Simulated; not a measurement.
# Te2Si6Fe, r2SCANh: a self-consistent calculation at fixed positions

Program: an electronic-structure code (development build), plane waves with its own PAW datasets. The cell is a known structure type with other elements put in, then strained and with its atoms displaced. It was generated, and needn't be a real material.

## Input

Lengths are in Å, energies in eV and positions fractional. Keys for the starting density, mixing and convergence are left out.

```yaml
crystal:
  lattice:
    - [7.287044, 0.127628, 0.089434]
    - [-3.532993, 6.518957, -0.000206]
    - [0.043552, 0.025029, 3.577578]
  atoms:
    - { symbol: Te, position: [0.332493, 0.665407, 0.946517] }
    - { symbol: Te, position: [0.668246, 0.335999, 0.033856] }
    - { symbol: Si, position: [0.633771, 0.981635, 0.514376] }
    - { symbol: Si, position: [0.440622, 0.440191, 0.480166] }
    - { symbol: Si, position: [0.999383, 0.585018, 0.521295] }
    - { symbol: Fe, position: [0.002905, 0.000439, 0.475645] }
    - { symbol: Si, position: [0.231414, 0.002963, 0.055591] }
    - { symbol: Si, position: [0.748265, 0.799972, 0.993943] }
    - { symbol: Si, position: [0.017127, 0.217618, 0.977114] }
kpoints:
  mp_grid: { grid: [2, 2, 3], shift: [0, 0, 0] }
magnetization:
  spin_polarized: false
scf:
  occupations: { method: gaussian, width: 0.0161 }
hamiltonian:
  pseudopotentials: { kind: paw }
  xc: r2scanh
basis:
  ecutwfc: 500
```

## Result

The hybrid ran on the mesh above. Its free energy and density were then corrected to a 3×3×5 mesh, by adding the change that an r2SCAN run showed between the two meshes.

- Free energy: -22300.4018 eV per cell, -2477.8224 eV per atom (its zero depends on the PAW datasets)
- Valence electrons: 72
- k-points at the start of the run: 8
- Spin: not polarised

Electrons near each atom are the smooth valence density's integral over a sphere (radii in Å: Te 1.40, Si 1.40, Fe 1.40). The spheres may overlap, only waves up to 11 Å⁻¹ are summed, and the values aren't ionic charges.

| Atom | Electrons |
|---|---|
| Te 1 | 14.16 |
| Te 2 | 14.10 |
| Si 3 | 3.12 |
| Si 4 | 3.04 |
| Si 5 | 2.94 |
| Fe 6 | 16.08 |
| Si 7 | 3.16 |
| Si 8 | 3.28 |
| Si 9 | 3.18 |

Long-wave Fourier components of the smooth valence density, as its integral over the cell times exp(-iG·r), in electrons:

| h k l | d, Å | Re | Im |
|---|---|---|---|
| 0 1 0 | 6.579 | 2.78 | 0.65 |
| 1 0 0 | 6.466 | 2.59 | 0.64 |
| 1 -1 0 | 6.282 | 3.86 | 1.46 |
| 1 1 0 | 3.815 | 32.3 | -0.24 |
| 1 -2 0 | 3.702 | 32.9 | 1.30 |
| 2 -1 0 | 3.641 | 29.7 | -0.75 |
| 0 0 1 | 3.576 | 8.00 | -0.79 |
| 0 2 0 | 3.290 | 4.41 | 0.27 |
| 2 0 0 | 3.233 | 2.58 | -1.45 |
| 1 0 1 | 3.167 | -15.0 | -2.01 |
| 0 1 1 | 3.160 | -23.3 | -3.15 |
| 2 -2 0 | 3.141 | 2.10 | 0.62 |
| 1 -1 1 | 3.128 | -23.9 | -2.79 |
| 0 1 -1 | 3.125 | -14.1 | 2.14 |

This state isn't known to be the ground state.
